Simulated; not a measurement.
# Se6Ga4S, r2SCAN: a self-consistent calculation at fixed positions

Program: an electronic-structure code (development build), plane waves with its own PAW datasets. The cell is a crystal's, with a point defect. It was generated, and needn't be a real material.

## Input

Lengths are in Å, energies in eV and positions fractional. Keys for the starting density, mixing and convergence are left out.

```yaml
crystal:
  lattice:
    - [-6.956224, 0.001955, 0.075839]
    - [2.165296, -6.727768, -0.032764]
    - [3.411781, 0.007469, 5.998763]
  atoms:
    - { symbol: Se, position: [0.887909, 0.878668, 0.50815] }
    - { symbol: Se, position: [0.401216, 0.369687, 0.503985] }
    - { symbol: Se, position: [0.586171, 0.896723, 0.83177] }
    - { symbol: Se, position: [0.751424, 0.371352, 0.184879] }
    - { symbol: Ga, position: [0.251295, 0.995013, 0.478041] }
    - { symbol: Ga, position: [0.787293, 0.511044, 0.497111] }
    - { symbol: Ga, position: [0.573778, 0.999351, 0.144837] }
    - { symbol: Ga, position: [0.422968, 0.492327, 0.827886] }
    - { symbol: Se, position: [0.198405, 0.857553, 0.139411] }
    - { symbol: Se, position: [0.047352, 0.344826, 0.837485] }
    - { symbol: S, position: [0.228899, 0.128086, 0.802436] }
kpoints:
  mp_grid: { grid: [3, 3, 3], shift: [0.0, 0.5, 0.5] }
magnetization:
  spin_polarized: false
scf:
  occupations: { method: cold, width: 0.0256 }
  lower_state_search: "off"
hamiltonian:
  pseudopotentials: { kind: paw }
  xc: r2scan
basis:
  ecutwfc: 500
```

## Result

- Free energy: -48938.2179 eV per cell, -4448.9289 eV per atom (its zero depends on the PAW datasets)
- Energy extrapolated to zero smearing: -48938.2179 eV per cell
- Valence electrons: 154
- k-points at the start of the run: 14
- Spin: not polarised

Electrons near each atom are the smooth valence density's integral over a sphere (radii in Å: Se 1.40, Ga 1.40, S 1.32). The spheres may overlap, only waves up to 11 Å⁻¹ are summed, and the values aren't ionic charges.

| Atom | Electrons |
|---|---|
| Se 1 | 15.05 |
| Se 2 | 15.04 |
| Se 3 | 14.97 |
| Se 4 | 15.04 |
| Ga 5 | 11.93 |
| Ga 6 | 12.01 |
| Ga 7 | 11.96 |
| Ga 8 | 11.89 |
| Se 9 | 14.96 |
| Se 10 | 14.95 |
| S 11 | 5.40 |

Long-wave Fourier components of the smooth valence density, as its integral over the cell times exp(-iG·r), in electrons:

| h k l | d, Å | Re | Im |
|---|---|---|---|
| 0 1 0 | 6.727 | 6.64 | -5.97 |
| 0 0 1 | 6.036 | -8.09 | 5.31 |
| 1 0 0 | 5.854 | -11.9 | -0.56 |
| 1 0 -1 | 5.756 | -19.9 | -0.48 |
| 1 -1 0 | 5.168 | 2.13 | -13.7 |
| 1 -1 -1 | 5.091 | 0.60 | 3.39 |
| 0 1 -1 | 4.499 | 0.35 | 10.4 |
| 0 1 1 | 4.486 | 9.83 | -11.8 |
| 1 1 0 | 3.919 | -3.89 | -10.3 |
| 1 1 -1 | 3.893 | 1.92 | 11.7 |
| 1 0 1 | 3.469 | 1.45 | -4.84 |
| 2 -1 -1 | 3.413 | -0.26 | 0.57 |
| 1 0 -2 | 3.408 | -0.48 | -1.49 |
| 0 2 0 | 3.364 | 33.4 | 65.6 |

This state isn't known to be the ground state.
